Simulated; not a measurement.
# Pb2F2Nb2, HSE06: a self-consistent calculation at fixed positions

Program: an electronic-structure code (development build), plane waves with its own PAW datasets. The cell is a known structure type with other elements put in, at an estimated volume. It was generated, and needn't be a real material.

## Input

Lengths are in Å, energies in eV and positions fractional. Keys for the starting density, mixing and convergence are left out.

```yaml
crystal:
  lattice:
    - [3.917265, 0.0, 0.0]
    - [0.0, 3.917265, 0.0]
    - [0.0, 0.0, 7.112929]
  atoms:
    - { symbol: Pb, position: [0.0, 0.5, 0.195] }
    - { symbol: Pb, position: [0.5, 0.0, 0.805] }
    - { symbol: F, position: [0.0, 0.0, 0.0] }
    - { symbol: F, position: [0.5, 0.5, 0.0] }
    - { symbol: Nb, position: [0.0, 0.5, 0.65] }
    - { symbol: Nb, position: [0.5, 0.0, 0.35] }
kpoints:
  mp_grid: { grid: [3, 3, 2], shift: [0, 0, 0] }
magnetization:
  spin_polarized: false
scf:
  occupations: { method: fermi_dirac }
hamiltonian:
  pseudopotentials: { kind: paw }
  xc: hse06
basis:
  ecutwfc: 420
```

## Result

The hybrid ran on the mesh above. Its free energy and density were then corrected to a 5×5×3 mesh, by adding the change that a PBE run showed between the two meshes.

- Free energy: -34538.3179 eV per cell, -5756.3863 eV per atom (its zero depends on the PAW datasets)
- Valence electrons: 68
- k-points at the start of the run: 6
- Spin: not polarised

Electrons near each atom are the smooth valence density's integral over a sphere (radii in Å: Pb 1.40, F 0.96, Nb 1.40). The spheres may overlap, only waves up to 11 Å⁻¹ are summed, and the values aren't ionic charges.

| Atom | Electrons |
|---|---|
| Pb 1 | 12.11 |
| Pb 2 | 12.11 |
| F 3 | 6.76 |
| F 4 | 6.76 |
| Nb 5 | 11.01 |
| Nb 6 | 11.01 |

Long-wave Fourier components of the smooth valence density, as its integral over the cell times exp(-iG·r), in electrons:

| h k l | d, Å | Re | Im |
|---|---|---|---|
| 0 0 1 | 7.113 | 8.15 | 0.00 |
| 0 0 2 | 3.557 | -6.71 | 0.00 |
| 0 1 1 | 3.431 | 0.00 | 3.68 |
| 0 1 -1 | 3.431 | 0.00 | -3.68 |
| 1 0 1 | 3.431 | 0.00 | -3.68 |
| 1 0 -1 | 3.431 | 0.00 | 3.68 |
| 1 1 0 | 2.770 | -15.0 | 0.00 |
| 1 -1 0 | 2.770 | -15.0 | 0.00 |
| 0 1 2 | 2.633 | 0.00 | 19.2 |
| 0 1 -2 | 2.633 | 0.00 | -19.2 |
| 1 0 2 | 2.633 | 0.00 | -19.2 |
| 1 0 -2 | 2.633 | 0.00 | 19.2 |
| 1 1 1 | 2.581 | 12.3 | 0.00 |
| 1 1 -1 | 2.581 | 12.3 | 0.00 |

This state isn't known to be the ground state.
